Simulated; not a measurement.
# Ge2Sr2P4O16, r2SCAN: a self-consistent calculation at fixed positions

Program: an electronic-structure code (development build), plane waves with its own PAW datasets. The cell is a slab in vacuum. It was generated, and needn't be a real material.

## Input

Lengths are in Å, energies in eV and positions fractional. Keys for the starting density, mixing and convergence are left out.

```yaml
crystal:
  lattice:
    - [7.409582, 0.0, 0.0]
    - [0.591742, -4.775072, 0.0]
    - [0.0, 0.0, 24.76858605]
  atoms:
    - { symbol: Ge, position: [0.035202, 0.301695, 0.48513773] }
    - { symbol: Ge, position: [0.062819, 0.626835, 0.65682337] }
    - { symbol: Sr, position: [0.539517, 0.279281, 0.48179963] }
    - { symbol: Sr, position: [0.539953, 0.629412, 0.65607371] }
    - { symbol: P, position: [0.809356, 0.447406, 0.37293105] }
    - { symbol: P, position: [0.839729, 0.79687, 0.5437818] }
    - { symbol: P, position: [0.226096, 0.790106, 0.41404171] }
    - { symbol: P, position: [0.260494, 0.125119, 0.59017354] }
    - { symbol: O, position: [0.964718, 0.263371, 0.34317664] }
    - { symbol: O, position: [0.997883, 0.621412, 0.52145178] }
    - { symbol: O, position: [0.054174, 0.99303, 0.43925887] }
    - { symbol: O, position: [0.093234, 0.313641, 0.61307035] }
    - { symbol: O, position: [0.603755, 0.375674, 0.36015127] }
    - { symbol: O, position: [0.625259, 0.714563, 0.53221719] }
    - { symbol: O, position: [0.415483, 0.851205, 0.42454048] }
    - { symbol: O, position: [0.438538, 0.195104, 0.60142196] }
    - { symbol: O, position: [0.830239, 0.455775, 0.43451326] }
    - { symbol: O, position: [0.861043, 0.755509, 0.61089861] }
    - { symbol: O, position: [0.209377, 0.471325, 0.43406085] }
    - { symbol: O, position: [0.238639, 0.805741, 0.616093] }
    - { symbol: O, position: [0.18337, 0.795381, 0.3479543] }
    - { symbol: O, position: [0.213464, 0.123141, 0.52766027] }
    - { symbol: O, position: [0.823896, 0.776727, 0.34511815] }
    - { symbol: O, position: [0.862045, 0.07289, 0.52193625] }
kpoints:
  mp_grid: { grid: [3, 4, 1], shift: [0.5, 0.0, 0.0] }
magnetization:
  spin_polarized: false
scf:
  occupations: { method: fermi_dirac }
  lower_state_search: "off"
hamiltonian:
  pseudopotentials: { kind: paw }
  xc: r2scan
efield:
  axis: 3
  dipole_correction: true
basis:
  ecutwfc: 500
```

## Result

- Free energy: -27851.6086 eV per cell, -1160.4837 eV per atom (its zero depends on the PAW datasets)
- Energy extrapolated to zero smearing: -27851.4325 eV per cell
- Valence electrons: 164
- k-points at the start of the run: 7
- Spin: not polarised

Electrons near each atom are the smooth valence density's integral over a sphere (radii in Å: Ge 1.40, Sr 1.40, P 1.39, O 0.95). The spheres may overlap, only waves up to 11 Å⁻¹ are summed, and the values aren't ionic charges.

| Atom | Electrons |
|---|---|
| Ge 1 | 14.19 |
| Ge 2 | 13.40 |
| Sr 3 | 7.92 |
| Sr 4 | 7.90 |
| P 5 | 8.38 |
| P 6 | 9.20 |
| P 7 | 8.49 |
| P 8 | 9.40 |
| O 9 | 5.65 |
| O 10 | 6.09 |
| O 11 | 5.87 |
| O 12 | 5.97 |
| O 13 | 5.60 |
| O 14 | 5.70 |
| O 15 | 5.89 |
| O 16 | 6.01 |
| O 17 | 5.94 |
| O 18 | 5.83 |
| O 19 | 5.82 |
| O 20 | 5.85 |
| O 21 | 5.50 |
| O 22 | 5.95 |
| O 23 | 5.40 |
| O 24 | 6.04 |

Long-wave Fourier components of the smooth valence density, as the integral over the cell of the density times exp(-iG·r), in electrons:

| h k l | d, Å | Re | Im |
|---|---|---|---|
| 0 0 1 | 24.769 | -131 | 4.97 |
| 0 0 2 | 12.384 | 56.3 | -5.04 |
| 0 0 3 | 8.256 | 7.41 | 0.18 |
| 1 0 0 | 7.353 | 32.9 | -9.03 |
| 1 0 1 | 7.049 | -16.8 | 6.38 |
| 1 0 -1 | 7.049 | -35.6 | 8.54 |
| 1 0 2 | 6.323 | 1.35 | -2.33 |
| 1 0 -2 | 6.323 | 21.9 | -3.87 |
| 0 0 4 | 6.192 | -25.1 | 6.19 |
| 1 0 3 | 5.491 | 0.03 | -2.76 |
| 1 0 -3 | 5.491 | -1.99 | -2.97 |
| 0 0 5 | 4.954 | 2.90 | -11.1 |
| 0 1 0 | 4.775 | -15.1 | 5.07 |
| 1 0 4 | 4.737 | 13.5 | 8.89 |

This state isn't known to be the ground state.
